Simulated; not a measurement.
# Si2Os2Ho, PBE: a self-consistent calculation at fixed positions

Program: an electronic-structure code (development build), plane waves with its own PAW datasets. The cell matches entry 1538240 of the Crystallography Open Database, at 0.984 times its volume per atom.

## Input

Lengths are in Å, energies in eV and positions fractional. Keys for the starting density, mixing and convergence are left out.

```yaml
crystal:
  lattice:
    - [0.0, 4.103268, 0.0]
    - [4.103268, 0.0, 0.0]
    - [2.051634, 2.051634, -4.808367]
  atoms:
    - { symbol: Si, position: [0.381, 0.381, 0.238] }
    - { symbol: Si, position: [0.619, 0.619, 0.762] }
    - { symbol: Os, position: [0.75, 0.25, 0.5] }
    - { symbol: Os, position: [0.25, 0.75, 0.5] }
    - { symbol: Ho, position: [0.0, 0.0, 0.0] }
kpoints:
  mp_grid: { grid: [5, 5, 4], shift: [0.5, 0.5, 0.5] }
magnetization:
  spin_polarized: false
scf:
  occupations: { method: fermi_dirac }
  lower_state_search: "off"
hamiltonian:
  pseudopotentials: { kind: paw }
  xc: pbe
basis:
  ecutwfc: 420
```

## Result

- Free energy: -35360.7702 eV per cell, -7072.1540 eV per atom (its zero depends on the PAW datasets)
- Energy extrapolated to zero smearing: -35360.4057 eV per cell
- Valence electrons: 61
- k-points at the start of the run: 30
- Spin: not polarised

Electrons near each atom are the smooth valence density's integral over a sphere (radii in Å: Si 1.40, Os 1.40, Ho 1.40). The spheres may overlap, only waves up to 11 Å⁻¹ are summed, and the values aren't ionic charges.

| Atom | Electrons |
|---|---|
| Si 1 | 4.21 |
| Si 2 | 4.21 |
| Os 3 | 15.14 |
| Os 4 | 15.14 |
| Ho 5 | 19.00 |

Long-wave Fourier components of the smooth valence density, as its integral over the cell times exp(-iG·r), in electrons:

| h k l | d, Å | Re | Im |
|---|---|---|---|
| 0 0 1 | 4.808 | -7.84 | 0.00 |
| 0 1 0 | 3.774 | 12.9 | 0.00 |
| 0 1 1 | 3.774 | 12.9 | 0.00 |
| 1 0 0 | 3.774 | 12.9 | 0.00 |
| 1 0 1 | 3.774 | 12.9 | 0.00 |
| 1 1 1 | 2.901 | -2.31 | 0.00 |
| 1 -1 0 | 2.901 | -2.31 | 0.00 |
| 0 1 2 | 2.526 | 12.6 | 0.00 |
| 0 1 -1 | 2.526 | 12.6 | 0.00 |
| 1 0 2 | 2.526 | 12.6 | 0.00 |
| 1 0 -1 | 2.526 | 12.6 | 0.00 |
| 1 1 0 | 2.484 | 26.2 | 0.00 |
| 1 1 2 | 2.484 | 26.2 | 0.00 |
| 1 -1 1 | 2.484 | 26.2 | 0.00 |

This state isn't known to be the ground state.
